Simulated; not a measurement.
# CeSi2Cr2C, r2SCAN: a self-consistent calculation at fixed positions

Program: an electronic-structure code (development build), plane waves with its own PAW datasets. The cell is strained, with displaced atoms. It was generated, and needn't be a real material.

## Input

Lengths are in Å, energies in eV and positions fractional. Keys for the starting density, mixing and convergence are left out.

```yaml
crystal:
  lattice:
    - [3.981467, 0.000797, 0.0009]
    - [0.000797, 3.966934, -0.009178]
    - [0.001185, -0.012088, 5.200788]
  atoms:
    - { symbol: Ce, position: [0.039006, 0.059269, 0.024584] }
    - { symbol: Si, position: [0.445898, 0.505153, 0.224543] }
    - { symbol: Si, position: [0.492896, 0.528297, 0.77075] }
    - { symbol: Cr, position: [0.925104, 0.438358, 0.528308] }
    - { symbol: Cr, position: [0.491935, 0.955288, 0.528653] }
    - { symbol: C, position: [0.997853, 0.974939, 0.522009] }
kpoints:
  mp_grid: { grid: [5, 5, 4], shift: [0.0, 0.5, 0.0] }
magnetization:
  spin_polarized: false
scf:
  occupations: { method: gaussian, width: 0.0194 }
  lower_state_search: standard
hamiltonian:
  pseudopotentials: { kind: paw }
  xc: r2scan
basis:
  ecutwfc: 500
```

## Result

- Free energy: -14885.3831 eV per cell, -2480.8972 eV per atom (its zero depends on the PAW datasets)
- Energy extrapolated to zero smearing: -14885.3826 eV per cell
- Valence electrons: 52
- k-points at the start of the run: 51
- Spin: not polarised

Electrons near each atom are the smooth valence density's integral over a sphere (radii in Å: Ce 1.40, Si 1.40, Cr 1.40, C 1.06). The spheres may overlap, only waves up to 11 Å⁻¹ are summed, and the values aren't ionic charges.

| Atom | Electrons |
|---|---|
| Ce 1 | 9.51 |
| Si 2 | 3.79 |
| Si 3 | 4.14 |
| Cr 4 | 14.28 |
| Cr 5 | 14.29 |
| C 6 | 3.99 |

Long-wave Fourier components of the smooth valence density, as its integral over the cell times exp(-iG·r), in electrons:

| h k l | d, Å | Re | Im |
|---|---|---|---|
| 0 0 1 | 5.201 | -18.0 | 3.49 |
| 1 0 0 | 3.982 | 4.44 | 2.07 |
| 0 1 0 | 3.967 | 5.65 | -2.71 |
| 1 0 1 | 3.162 | 1.68 | -5.98 |
| 0 1 -1 | 3.161 | 1.79 | -0.92 |
| 1 0 -1 | 3.161 | 4.28 | -4.57 |
| 0 1 1 | 3.147 | 1.03 | -1.48 |
| 1 1 0 | 2.811 | -7.22 | -11.7 |
| 1 -1 0 | 2.810 | -9.88 | 2.08 |
| 0 0 2 | 2.600 | 19.6 | -7.59 |
| 1 1 -1 | 2.476 | 11.9 | 9.13 |
| 1 -1 1 | 2.476 | 16.9 | -3.54 |
| 1 1 1 | 2.470 | 15.0 | 4.40 |
| 1 -1 -1 | 2.468 | 16.9 | 2.53 |

This state isn't known to be the ground state.
